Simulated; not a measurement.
# Bi3Cs2, a composed functional: a self-consistent calculation at fixed positions

Program: an electronic-structure code (development build), plane waves with its own PAW datasets. The cell is a known structure type with other elements put in, at an estimated volume. It was generated, and needn't be a real material.

## Input

Lengths are in Å, energies in eV and positions fractional. Keys for the starting density, mixing and convergence are left out.

```yaml
crystal:
  lattice:
    - [-2.479263, 4.110495, 5.135933]
    - [4.958526, 0.0, 0.0]
    - [2.479263, 4.110495, -5.135933]
  atoms:
    - { symbol: Bi, position: [0.0, 0.0, 0.0] }
    - { symbol: Bi, position: [0.7032, 0.5, 0.7032] }
    - { symbol: Bi, position: [0.2968, 0.5, 0.2968] }
    - { symbol: Cs, position: [0.7245, 0.2245, 0.2755] }
    - { symbol: Cs, position: [0.2755, 0.7755, 0.7245] }
kpoints:
  mp_grid: { grid: [3, 4, 3], shift: [0.0, 0.5, 0.0] }
magnetization:
  spin_polarized: false
scf:
  occupations: { method: gaussian, width: 0.0603 }
  lower_state_search: "off"
hamiltonian:
  pseudopotentials: { kind: paw }
  xc: { exchange: r2scan, correlation: pbe }
basis:
  ecutwfc: 500
```

## Result

- Free energy: -48598.9338 eV per cell, -9719.7868 eV per atom (its zero depends on the PAW datasets)
- Energy extrapolated to zero smearing: -48598.9278 eV per cell
- Valence electrons: 63
- k-points at the start of the run: 12
- Spin: not polarised

Electrons near each atom are the smooth valence density's integral over a sphere (radii in Å: Bi 1.40, Cs 1.40). The spheres may overlap, only waves up to 11 Å⁻¹ are summed, and the values aren't ionic charges.

| Atom | Electrons |
|---|---|
| Bi 1 | 12.72 |
| Bi 2 | 12.80 |
| Bi 3 | 12.80 |
| Cs 4 | 6.73 |
| Cs 5 | 6.73 |

Long-wave Fourier components of the smooth valence density, as its integral over the cell times exp(-iG·r), in electrons:

| h k l | d, Å | Re | Im |
|---|---|---|---|
| 0 0 1 | 6.418 | 3.19 | 0.00 |
| 1 0 0 | 6.418 | 3.19 | 0.00 |
| 1 0 -1 | 5.136 | 24.0 | 0.00 |
| 0 1 0 | 4.465 | -9.34 | 0.00 |
| 1 -1 -1 | 4.465 | -9.33 | 0.00 |
| 0 1 1 | 4.246 | 6.87 | 0.00 |
| 1 -1 0 | 4.246 | 6.87 | 0.00 |
| 1 0 1 | 4.111 | 2.61 | 0.00 |
| 0 1 -1 | 3.272 | 20.2 | 0.00 |
| 1 1 0 | 3.272 | 20.2 | 0.00 |
| 1 -1 -2 | 3.272 | 20.2 | 0.00 |
| 2 -1 -1 | 3.272 | 20.2 | 0.00 |
| 0 0 2 | 3.209 | -12.1 | 0.00 |
| 2 0 0 | 3.209 | -12.1 | 0.00 |

This state isn't known to be the ground state.
